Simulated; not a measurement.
# Cd2NiMoO6, LDA with spin-orbit coupling: a self-consistent calculation at fixed positions

Program: an electronic-structure code (development build), plane waves with its own PAW datasets. The cell is a known structure type with other elements put in, at an estimated volume. It was generated, and needn't be a real material.

## Input

Lengths are in Å, energies in eV and positions fractional. Keys for the starting density, mixing and convergence are left out.

```yaml
crystal:
  lattice:
    - [0.0, 3.800929, 3.800929]
    - [3.800929, 0.0, 3.800929]
    - [3.800929, 3.800929, 0.0]
  atoms:
    - { symbol: Cd, position: [0.25, 0.25, 0.25] }
    - { symbol: Cd, position: [0.75, 0.75, 0.75] }
    - { symbol: Ni, position: [0.0, 0.0, 0.0] }
    - { symbol: Mo, position: [0.5, 0.5, 0.5] }
    - { symbol: O, position: [0.7395, 0.2605, 0.2605] }
    - { symbol: O, position: [0.2605, 0.7395, 0.2605] }
    - { symbol: O, position: [0.2605, 0.7395, 0.7395] }
    - { symbol: O, position: [0.7395, 0.2605, 0.7395] }
    - { symbol: O, position: [0.2605, 0.2605, 0.7395] }
    - { symbol: O, position: [0.7395, 0.7395, 0.2605] }
kpoints:
  mp_grid: { grid: [4, 4, 4], shift: [0.0, 0.0, 0.0] }
magnetization:
  noncollinear: true
  spin_orbit: true
scf:
  occupations: { method: fermi_dirac }
hamiltonian:
  pseudopotentials: { kind: paw_fr }
  xc: lda
basis:
  ecutwfc: 420
```

## Result

- Free energy: -30185.2229 eV per cell, -3018.5223 eV per atom (its zero depends on the PAW datasets)
- Energy extrapolated to zero smearing: -30185.1326 eV per cell
- Valence electrons: 108
- k-points at the start of the run: 8
- Spin: spinor wavefunctions, with every site's spin moment under 0.01 μB

Electrons near each atom are the smooth valence density's integral over a sphere (radii in Å: Cd 1.40, Ni 1.38, Mo 1.40, O 0.95). The spheres may overlap, only waves up to 11 Å⁻¹ are summed, and the values aren't ionic charges.

| Atom | Electrons |
|---|---|
| Cd 1 | 18.41 |
| Cd 2 | 18.41 |
| Ni 3 | 18.19 |
| Mo 4 | 15.01 |
| O 5 | 5.73 |
| O 6 | 5.73 |
| O 7 | 5.73 |
| O 8 | 5.73 |
| O 9 | 5.73 |
| O 10 | 5.73 |

Long-wave Fourier components of the smooth valence density, as its integral over the cell times exp(-iG·r), in electrons:

| h k l | d, Å | Re | Im |
|---|---|---|---|
| 0 1 0 | 4.389 | 3.29 | 0.00 |
| 1 0 0 | 4.389 | 3.29 | 0.00 |
| 1 1 1 | 4.389 | 3.29 | 0.00 |
| 0 0 1 | 4.389 | 3.29 | 0.00 |
| 1 1 0 | 3.801 | 3.58 | 0.00 |
| 0 1 1 | 3.801 | 3.58 | 0.00 |
| 1 0 1 | 3.801 | 3.58 | 0.00 |
| 1 -1 0 | 2.688 | 36.1 | 0.00 |
| 0 1 -1 | 2.688 | 36.1 | 0.00 |
| 1 0 -1 | 2.688 | 36.1 | 0.00 |
| 1 2 1 | 2.688 | 36.1 | 0.00 |
| 2 1 1 | 2.688 | 36.1 | 0.00 |
| 1 1 2 | 2.688 | 36.1 | 0.00 |
| 0 2 1 | 2.292 | 6.65 | 0.00 |

A later search on this cell and these settings reached a lower state, so the state above isn't the ground state.
